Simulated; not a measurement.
# Se4In2Bi2, r2SCAN: a self-consistent calculation at fixed positions

Program: an electronic-structure code (development build), plane waves with its own PAW datasets. The cell is a known structure type with other elements put in, then strained and with its atoms displaced. It was generated, and needn't be a real material.

## Input

Lengths are in Å, energies in eV and positions fractional. Keys for the starting density, mixing and convergence are left out.

```yaml
crystal:
  lattice:
    - [-4.052636, 4.023187, 3.327678]
    - [3.9941, -4.169598, 3.430924]
    - [4.058321, 4.175283, -3.499699]
  atoms:
    - { symbol: Se, position: [0.702314, 0.145237, 0.844586] }
    - { symbol: Se, position: [0.169029, 0.287924, 0.479993] }
    - { symbol: Se, position: [0.294023, 0.770676, 0.109807] }
    - { symbol: Se, position: [0.800856, 0.629567, 0.47005] }
    - { symbol: In, position: [0.256555, 0.275965, 0.017024] }
    - { symbol: In, position: [0.722053, 0.761317, 0.98316] }
    - { symbol: Bi, position: [0.753862, 0.231566, 0.493054] }
    - { symbol: Bi, position: [0.274632, 0.716572, 0.493401] }
kpoints:
  mp_grid: { grid: [4, 4, 3], shift: [0.0, 0.0, 0.0] }
magnetization:
  spin_polarized: false
scf:
  occupations: { method: gaussian, width: 0.2601 }
  lower_state_search: "off"
hamiltonian:
  pseudopotentials: { kind: paw }
  xc: r2scan
basis:
  ecutwfc: 500
```

## Result

- Free energy: -57958.6695 eV per cell, -7244.8337 eV per atom (its zero depends on the PAW datasets)
- Energy extrapolated to zero smearing: -57958.6609 eV per cell
- Valence electrons: 120
- k-points at the start of the run: 26
- Spin: not polarised

Electrons near each atom are the smooth valence density's integral over a sphere (radii in Å: Se 1.40, In 1.40, Bi 1.40). The spheres may overlap, only waves up to 11 Å⁻¹ are summed, and the values aren't ionic charges.

| Atom | Electrons |
|---|---|
| Se 1 | 15.12 |
| Se 2 | 15.13 |
| Se 3 | 15.00 |
| Se 4 | 15.05 |
| In 5 | 11.30 |
| In 6 | 11.29 |
| Bi 7 | 12.89 |
| Bi 8 | 12.87 |

Long-wave Fourier components of the smooth valence density, as its integral over the cell times exp(-iG·r), in electrons:

| h k l | d, Å | Re | Im |
|---|---|---|---|
| 0 0 1 | 5.745 | -11.8 | -2.75 |
| 1 -1 0 | 5.740 | -12.2 | 14.1 |
| 0 1 -1 | 5.324 | 3.08 | -0.21 |
| 1 0 -1 | 5.218 | 3.75 | -1.39 |
| 0 1 0 | 5.131 | -4.52 | -0.64 |
| 1 0 0 | 5.105 | -0.51 | 0.99 |
| 1 -1 1 | 4.096 | 2.57 | 1.40 |
| 1 -1 -1 | 4.026 | 9.35 | 8.03 |
| 1 1 -1 | 3.377 | 11.9 | 7.88 |
| 0 1 -2 | 3.276 | -30.0 | 0.64 |
| 1 -2 1 | 3.252 | 28.2 | -7.18 |
| 1 0 -2 | 3.233 | 32.5 | -8.11 |
| 1 -2 0 | 3.189 | -27.3 | 13.6 |
| 2 -1 -1 | 3.180 | -38.0 | 11.0 |

This state isn't known to be the ground state.
